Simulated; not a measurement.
# Cl4Be2, revPBE0: a self-consistent calculation at fixed positions

Program: an electronic-structure code (development build), plane waves with its own PAW datasets. The cell is a known structure type with other elements put in, then strained and with its atoms displaced. It was generated, and needn't be a real material.

## Input

Lengths are in Å, energies in eV and positions fractional. Keys for the starting density, mixing and convergence are left out.

```yaml
crystal:
  lattice:
    - [0.120888, -0.104524, 5.20519]
    - [5.345701, -0.044335, 0.121455]
    - [2.570989, 4.973681, -2.63997]
  atoms:
    - { symbol: Cl, position: [0.147047, 0.068781, 0.225716] }
    - { symbol: Cl, position: [0.875019, 0.905634, 0.720608] }
    - { symbol: Cl, position: [0.349705, 0.343251, 0.750271] }
    - { symbol: Cl, position: [0.600818, 0.6824, 0.20768] }
    - { symbol: Be, position: [0.284619, 0.01624, 0.002975] }
    - { symbol: Be, position: [0.754607, 0.038356, 0.016369] }
kpoints:
  mp_grid: { grid: [3, 2, 2], shift: [0, 0, 0] }
magnetization:
  spin_polarized: false
scf:
  occupations: { method: fermi_dirac, width: 0.0209 }
hamiltonian:
  pseudopotentials: { kind: paw }
  xc: revpbe0
basis:
  ecutwfc: 420
```

## Result

The hybrid ran on the mesh above. Its free energy and density were then corrected to a 4×4×4 mesh, by adding the change that a revPBE run showed between the two meshes.

- Free energy: -4524.1341 eV per cell, -754.0224 eV per atom (its zero depends on the PAW datasets)
- Valence electrons: 32
- k-points at the start of the run: 8
- Spin: not polarised

Electrons near each atom are the smooth valence density's integral over a sphere (radii in Å: Cl 1.28, Be 1.31). The spheres may overlap, only waves up to 11 Å⁻¹ are summed, and the values aren't ionic charges.

| Atom | Electrons |
|---|---|
| Cl 1 | 6.39 |
| Cl 2 | 6.21 |
| Cl 3 | 6.31 |
| Cl 4 | 6.33 |
| Be 5 | 2.80 |
| Be 6 | 2.08 |

Long-wave Fourier components of the smooth valence density, as its integral over the cell times exp(-iG·r), in electrons:

| h k l | d, Å | Re | Im |
|---|---|---|---|
| 0 0 1 | 4.940 | 3.51 | 0.21 |
| 0 1 0 | 4.729 | 6.23 | 0.92 |
| 1 0 -1 | 4.677 | -1.00 | -2.19 |
| 0 1 1 | 4.669 | 5.22 | -1.20 |
| 1 0 0 | 4.527 | -0.57 | -1.56 |
| 1 1 0 | 3.813 | -0.77 | -0.18 |
| 1 -1 -1 | 3.643 | 1.09 | -1.16 |
| 1 1 -1 | 3.078 | 13.6 | -1.56 |
| 1 1 1 | 2.962 | -13.4 | -2.70 |
| 1 -1 -2 | 2.957 | -12.9 | 3.17 |
| 1 -1 0 | 2.908 | 12.4 | 0.51 |
| 1 0 -2 | 2.833 | -1.06 | 1.41 |
| 0 1 -1 | 2.823 | -2.16 | 0.94 |
| 0 1 2 | 2.784 | 0.02 | -1.80 |

This state isn't known to be the ground state.
